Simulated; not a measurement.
# Ta2S4Cu2, r2SCAN: a self-consistent calculation at fixed positions

Program: an electronic-structure code (development build), plane waves with its own PAW datasets. The cell is a known structure type with other elements put in, at an estimated volume. It was generated, and needn't be a real material.

## Input

Lengths are in Å, energies in eV and positions fractional. Keys for the starting density, mixing and convergence are left out.

```yaml
crystal:
  lattice:
    - [1.55470061, 2.69281808, 0.0]
    - [-1.55470061, 2.69281808, 0.0]
    - [0.0, 0.0, 16.40496458]
  atoms:
    - { symbol: Ta, position: [0.3333, 0.3334, 0.25] }
    - { symbol: Ta, position: [0.6666, 0.6667, 0.75] }
    - { symbol: S, position: [0.0, 0.0, 0.16] }
    - { symbol: S, position: [0.0, 0.0, 0.66] }
    - { symbol: S, position: [0.0, 0.0, 0.34] }
    - { symbol: S, position: [0.0, 0.0, 0.84] }
    - { symbol: Cu, position: [0.0, 0.0, 0.0] }
    - { symbol: Cu, position: [0.0, 0.0, 0.5] }
kpoints:
  mp_grid: { grid: [7, 7, 2], shift: [0.0, 0.0, 0.0] }
magnetization:
  spin_polarized: true
scf:
  occupations: { method: fermi_dirac }
hamiltonian:
  pseudopotentials: { kind: paw }
  xc: r2scan
basis:
  ecutwfc: 500
```

## Result

- Free energy: -36777.8340 eV per cell, -4597.2292 eV per atom (its zero depends on the PAW datasets)
- Energy extrapolated to zero smearing: -36777.7852 eV per cell
- Valence electrons: 88
- k-points at the start of the run: 32
- Spin: collinear, with every site's spin moment under 0.01 μB

Electrons near each atom are the smooth valence density's integral over a sphere (radii in Å: Ta 1.40, S 1.32, Cu 1.40). The spheres may overlap, only waves up to 11 Å⁻¹ are summed, and the values aren't ionic charges.

| Atom | Electrons |
|---|---|
| Ta 1 | 12.03 |
| Ta 2 | 12.03 |
| S 3 | 5.80 |
| S 4 | 5.80 |
| S 5 | 5.80 |
| S 6 | 5.80 |
| Cu 7 | 18.08 |
| Cu 8 | 18.08 |

Long-wave Fourier components of the smooth valence density, as its integral over the cell times exp(-iG·r), in electrons:

| h k l | d, Å | Re | Im |
|---|---|---|---|
| 0 0 2 | 8.203 | 3.81 | 0.00 |
| 0 0 4 | 4.101 | 40.3 | 0.00 |
| 0 0 6 | 2.734 | 24.7 | 0.00 |
| 0 1 0 | 2.693 | 30.5 | 0.00 |
| 1 0 0 | 2.693 | 30.5 | 0.00 |
| 1 1 0 | 2.693 | 30.5 | 0.00 |
| 0 1 1 | 2.657 | -9.86 | 0.00 |
| 0 1 -1 | 2.657 | 9.86 | 0.00 |
| 1 0 1 | 2.657 | -9.86 | 0.00 |
| 1 0 -1 | 2.657 | 9.86 | 0.00 |
| 1 1 1 | 2.657 | 9.86 | 0.00 |
| 1 1 -1 | 2.657 | -9.86 | 0.00 |
| 0 1 2 | 2.558 | 29.0 | 0.00 |
| 0 1 -2 | 2.558 | 29.0 | 0.00 |

This state isn't known to be the ground state.
